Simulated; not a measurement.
# RuMn2Si4Al6, PBE: a self-consistent calculation at fixed positions

Program: an electronic-structure code (development build), plane waves with its own PAW datasets. The cell is a known structure type with other elements put in, then strained and with its atoms displaced. It was generated, and needn't be a real material.

## Input

Lengths are in Å, energies in eV and positions fractional. Keys for the starting density, mixing and convergence are left out.

```yaml
crystal:
  lattice:
    - [3.884381, -0.057381, -0.091623]
    - [-1.991884, 3.25796, 0.157346]
    - [-2.333604, 1.632013, 15.591684]
  atoms:
    - { symbol: Ru, position: [0.977577, 0.992261, 0.994692] }
    - { symbol: Mn, position: [0.469227, 0.567469, 0.303473] }
    - { symbol: Mn, position: [0.564796, 0.420265, 0.699902] }
    - { symbol: Si, position: [0.127947, 0.878816, 0.406288] }
    - { symbol: Si, position: [0.864715, 0.133635, 0.60068] }
    - { symbol: Al, position: [0.679861, 0.310452, 0.043818] }
    - { symbol: Al, position: [0.300222, 0.66612, 0.954842] }
    - { symbol: Al, position: [0.812776, 0.192845, 0.437797] }
    - { symbol: Al, position: [0.161195, 0.780984, 0.556882] }
    - { symbol: Si, position: [0.727033, 0.26067, 0.205327] }
    - { symbol: Si, position: [0.239087, 0.722072, 0.79797] }
    - { symbol: Al, position: [0.027803, 0.93141, 0.147791] }
    - { symbol: Al, position: [0.961477, 0.041689, 0.849519] }
kpoints:
  mp_grid: { grid: [6, 6, 2], shift: [0.5, 0.0, 0.5] }
magnetization:
  spin_polarized: false
scf:
  occupations: { method: fermi_dirac }
  lower_state_search: "off"
hamiltonian:
  pseudopotentials: { kind: paw }
  xc: pbe
basis:
  ecutwfc: 420
```

## Result

- Free energy: -19437.5026 eV per cell, -1495.1925 eV per atom (its zero depends on the PAW datasets)
- Energy extrapolated to zero smearing: -19437.2673 eV per cell
- Valence electrons: 80
- k-points at the start of the run: 36
- Spin: not polarised

Electrons near each atom are the smooth valence density's integral over a sphere (radii in Å: Ru 1.40, Mn 1.40, Si 1.40, Al 1.40). The spheres may overlap, only waves up to 11 Å⁻¹ are summed, and the values aren't ionic charges.

| Atom | Electrons |
|---|---|
| Ru 1 | 16.27 |
| Mn 2 | 14.29 |
| Mn 3 | 14.28 |
| Si 4 | 3.92 |
| Si 5 | 3.77 |
| Al 6 | 3.07 |
| Al 7 | 3.28 |
| Al 8 | 2.69 |
| Al 9 | 2.71 |
| Si 10 | 3.66 |
| Si 11 | 3.73 |
| Al 12 | 2.64 |
| Al 13 | 2.80 |

Long-wave Fourier components of the smooth valence density, as its integral over the cell times exp(-iG·r), in electrons:

| h k l | d, Å | Re | Im |
|---|---|---|---|
| 0 0 1 | 15.469 | 5.71 | 0.70 |
| 0 0 2 | 7.734 | -4.82 | 1.62 |
| 0 0 3 | 5.156 | 29.9 | 0.57 |
| 0 0 4 | 3.867 | 15.9 | 1.49 |
| 1 -1 -1 | 3.375 | -5.79 | 3.39 |
| 1 -1 -2 | 3.299 | 7.00 | 0.59 |
| 1 -1 0 | 3.296 | 22.4 | -1.60 |
| 1 0 0 | 3.275 | -6.96 | 3.84 |
| 1 0 -1 | 3.254 | 19.2 | -0.56 |
| 0 1 1 | 3.222 | 22.1 | 1.14 |
| 0 1 0 | 3.200 | -6.53 | -0.23 |
| 1 0 1 | 3.156 | 10.8 | 1.98 |
| 0 1 2 | 3.110 | 17.3 | 1.47 |
| 1 0 -2 | 3.101 | 20.0 | -0.58 |

This state isn't known to be the ground state.
